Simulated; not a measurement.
# NaV3, PBEsol: a self-consistent calculation at fixed positions

Program: an electronic-structure code (development build), plane waves with its own PAW datasets. The cell is a known structure type with other elements put in, at an estimated volume. It was generated, and needn't be a real material.

## Input

Lengths are in Å, energies in eV and positions fractional. Keys for the starting density, mixing and convergence are left out.

```yaml
crystal:
  lattice:
    - [4.891142, 0.0, 0.0]
    - [0.0, 4.891142, 0.0]
    - [0.0, 0.0, 4.891142]
  atoms:
    - { symbol: Na, position: [0.0, 0.0, 0.0] }
    - { symbol: V, position: [0.5, 0.0, 0.5] }
    - { symbol: V, position: [0.0, 0.5, 0.5] }
    - { symbol: V, position: [0.5, 0.5, 0.0] }
kpoints:
  mp_grid: { grid: [4, 4, 4], shift: [0.0, 0.0, 0.0] }
magnetization:
  spin_polarized: false
scf:
  occupations: { method: fermi_dirac }
  lower_state_search: "off"
hamiltonian:
  pseudopotentials: { kind: paw }
  xc: pbesol
basis:
  ecutwfc: 420
```

## Result

- Free energy: -10121.3834 eV per cell, -2530.3458 eV per atom (its zero depends on the PAW datasets)
- Energy extrapolated to zero smearing: -10121.1403 eV per cell
- Valence electrons: 48
- k-points at the start of the run: 10
- Spin: not polarised

Electrons near each atom are the smooth valence density's integral over a sphere (radii in Å: Na 1.40, V 1.40). The spheres may overlap, only waves up to 11 Å⁻¹ are summed, and the values aren't ionic charges.

| Atom | Electrons |
|---|---|
| Na 1 | 8.29 |
| V 2 | 11.45 |
| V 3 | 11.45 |
| V 4 | 11.45 |

Long-wave Fourier components of the smooth valence density, as its integral over the cell times exp(-iG·r), in electrons:

| h k l | d, Å | Re | Im |
|---|---|---|---|
| 0 0 1 | 4.891 | -2.90 | 0.00 |
| 0 1 0 | 4.891 | -2.90 | 0.00 |
| 1 0 0 | 4.891 | -2.90 | 0.00 |
| 0 1 1 | 3.459 | -1.94 | 0.00 |
| 0 1 -1 | 3.459 | -1.94 | 0.00 |
| 1 0 1 | 3.459 | -1.94 | 0.00 |
| 1 0 -1 | 3.459 | -1.94 | 0.00 |
| 1 1 0 | 3.459 | -1.94 | 0.00 |
| 1 -1 0 | 3.459 | -1.94 | 0.00 |
| 1 1 1 | 2.824 | 30.0 | 0.00 |
| 1 1 -1 | 2.824 | 30.0 | 0.00 |
| 1 -1 1 | 2.824 | 30.0 | 0.00 |
| 1 -1 -1 | 2.824 | 30.0 | 0.00 |
| 0 0 2 | 2.446 | 27.1 | 0.00 |

This state isn't known to be the ground state.
